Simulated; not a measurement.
# Te2Se2Lu7, a composed functional: a self-consistent calculation at fixed positions

Program: an electronic-structure code (development build), plane waves with its own PAW datasets. The cell is a known structure type with other elements put in, then strained and with its atoms displaced. It was generated, and needn't be a real material.

## Input

Lengths are in Å, energies in eV and positions fractional. Keys for the starting density, mixing and convergence are left out.

```yaml
crystal:
  lattice:
    - [-1.947419, 7.739975, 4.81455]
    - [3.915684, 0.005789, -0.000829]
    - [1.9703, 7.739574, -4.80459]
  atoms:
    - { symbol: Te, position: [0.343324, 0.335123, 0.667433] }
    - { symbol: Se, position: [0.303389, 0.062432, 0.174973] }
    - { symbol: Se, position: [0.838601, 0.083026, 0.688874] }
    - { symbol: Te, position: [0.734771, 0.253838, 0.261553] }
    - { symbol: Lu, position: [0.082328, 0.731951, 0.635087] }
    - { symbol: Lu, position: [0.386198, 0.735885, 0.906434] }
    - { symbol: Lu, position: [0.001616, 0.000423, 0.002907] }
    - { symbol: Lu, position: [0.71811, 0.590811, 0.558082] }
    - { symbol: Lu, position: [0.451814, 0.593111, 0.282655] }
    - { symbol: Lu, position: [0.691491, 0.367845, 0.922671] }
    - { symbol: Lu, position: [0.064712, 0.37486, 0.301966] }
kpoints:
  mp_grid: { grid: [3, 5, 3], shift: [0.0, 0.0, 0.5] }
magnetization:
  spin_polarized: false
scf:
  occupations: { method: fermi_dirac }
  lower_state_search: "off"
hamiltonian:
  pseudopotentials: { kind: paw }
  xc: { exchange: { pbe: 0.24, rpw86: 0.76 }, correlation: pbe }
basis:
  ecutwfc: 420
```

## Result

- Free energy: -128536.4908 eV per cell, -11685.1355 eV per atom (its zero depends on the PAW datasets)
- Energy extrapolated to zero smearing: -128536.3197 eV per cell
- Valence electrons: 239
- k-points at the start of the run: 23
- Spin: not polarised

Electrons near each atom are the smooth valence density's integral over a sphere (radii in Å: Te 1.40, Se 1.40, Lu 1.40). The spheres may overlap, only waves up to 11 Å⁻¹ are summed, and the values aren't ionic charges.

| Atom | Electrons |
|---|---|
| Te 1 | 14.24 |
| Se 2 | 15.22 |
| Se 3 | 15.29 |
| Te 4 | 14.22 |
| Lu 5 | 22.85 |
| Lu 6 | 22.85 |
| Lu 7 | 22.76 |
| Lu 8 | 22.91 |
| Lu 9 | 22.86 |
| Lu 10 | 22.92 |
| Lu 11 | 22.89 |

Long-wave Fourier components of the smooth valence density, as its integral over the cell times exp(-iG·r), in electrons:

| h k l | d, Å | Re | Im |
|---|---|---|---|
| 1 0 0 | 8.174 | 5.68 | 2.36 |
| 0 0 1 | 8.165 | 6.88 | 3.00 |
| 1 0 1 | 7.740 | -27.4 | -2.24 |
| 1 0 -1 | 4.809 | 5.01 | -15.0 |
| 2 0 1 | 4.549 | 5.69 | -3.36 |
| 1 0 2 | 4.544 | 4.66 | -1.94 |
| 2 0 0 | 4.087 | -1.74 | 5.76 |
| 0 0 2 | 4.082 | -17.2 | -6.35 |
| 2 0 2 | 3.870 | -5.66 | 1.78 |
| 0 1 1 | 3.799 | 8.69 | -2.20 |
| 1 -1 0 | 3.793 | 7.65 | -0.24 |
| 1 -1 -1 | 3.627 | -31.5 | 1.47 |
| 0 1 0 | 3.626 | -27.1 | 0.12 |
| 1 1 1 | 3.288 | 13.5 | -0.17 |

This state isn't known to be the ground state.
